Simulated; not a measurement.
# O8H4P2Cs2, r2SCAN: a self-consistent calculation at fixed positions

Program: an electronic-structure code (development build), plane waves with its own PAW datasets. The cell is disordered. It was generated, and needn't be a real material.

## Input

Lengths are in Å, energies in eV and positions fractional. Keys for the starting density, mixing and convergence are left out.

```yaml
crystal:
  lattice:
    - [7.001835, 0.636366, -0.035036]
    - [-2.633299, 5.016244, -0.742528]
    - [-0.916909, -0.929538, 7.33371]
  atoms:
    - { symbol: O, position: [0.754498, 0.820323, 0.771914] }
    - { symbol: O, position: [0.196457, 0.231159, 0.404019] }
    - { symbol: H, position: [0.948547, 0.085596, 0.266985] }
    - { symbol: H, position: [0.801484, 0.911713, 0.58238] }
    - { symbol: P, position: [0.520222, 0.524679, 0.482032] }
    - { symbol: P, position: [0.312188, 0.104655, 0.750665] }
    - { symbol: O, position: [0.88718, 0.551798, 0.846181] }
    - { symbol: O, position: [0.589092, 0.461306, 0.764849] }
    - { symbol: H, position: [0.701536, 0.243941, 0.888739] }
    - { symbol: H, position: [0.307881, 0.468696, 0.637566] }
    - { symbol: O, position: [0.047197, 0.924847, 0.880724] }
    - { symbol: O, position: [0.453852, 0.858212, 0.606662] }
    - { symbol: O, position: [0.979671, 0.172277, 0.544] }
    - { symbol: O, position: [0.074616, 0.356602, 0.806972] }
    - { symbol: Cs, position: [0.498698, 0.836075, 0.078012] }
    - { symbol: Cs, position: [0.984584, 0.623017, 0.355495] }
kpoints:
  mp_grid: { grid: [3, 4, 3], shift: [0.5, 0.5, 0.5] }
magnetization:
  spin_polarized: false
scf:
  occupations: { method: fermi_dirac }
  lower_state_search: "off"
hamiltonian:
  pseudopotentials: { kind: paw }
  xc: r2scan
basis:
  ecutwfc: 500
```

## Result

- Free energy: -17468.4123 eV per cell, -1091.7758 eV per atom (its zero depends on the PAW datasets)
- Energy extrapolated to zero smearing: -17468.2887 eV per cell
- Valence electrons: 80
- k-points at the start of the run: 18
- Spin: not polarised

Electrons near each atom are the smooth valence density's integral over a sphere (radii in Å: O 0.95, H 0.66, P 1.39, Cs 1.40). The spheres may overlap, only waves up to 11 Å⁻¹ are summed, and the values aren't ionic charges.

| Atom | Electrons |
|---|---|
| O 1 | 5.29 |
| O 2 | 5.36 |
| H 3 | 0.48 |
| H 4 | 0.44 |
| P 5 | 3.97 |
| P 6 | 3.85 |
| O 7 | 5.19 |
| O 8 | 5.36 |
| H 9 | 0.43 |
| H 10 | 0.42 |
| O 11 | 5.27 |
| O 12 | 5.38 |
| O 13 | 5.29 |
| O 14 | 5.23 |
| Cs 15 | 6.67 |
| Cs 16 | 6.69 |

Long-wave Fourier components of the smooth valence density, as its integral over the cell times exp(-iG·r), in electrons:

| h k l | d, Å | Re | Im |
|---|---|---|---|
| 0 0 1 | 7.134 | -6.84 | 22.6 |
| 1 0 0 | 6.336 | 7.53 | 0.44 |
| 1 0 -1 | 5.385 | 5.27 | 5.11 |
| 1 -1 0 | 5.160 | 9.46 | 3.61 |
| 0 1 0 | 5.114 | -0.99 | 4.14 |
| 0 1 -1 | 4.771 | 1.27 | 8.69 |
| 1 -1 1 | 4.331 | -2.93 | 0.07 |
| 1 0 1 | 4.278 | -6.80 | 5.73 |
| 1 -1 -1 | 4.046 | -6.70 | -12.2 |
| 0 1 1 | 3.731 | -0.60 | 5.70 |
| 0 0 2 | 3.567 | -6.23 | 12.6 |
| 1 0 -2 | 3.464 | -1.85 | -25.2 |
| 1 1 -1 | 3.443 | -4.63 | 4.33 |
| 2 -1 0 | 3.396 | 6.17 | -1.94 |

This state isn't known to be the ground state.
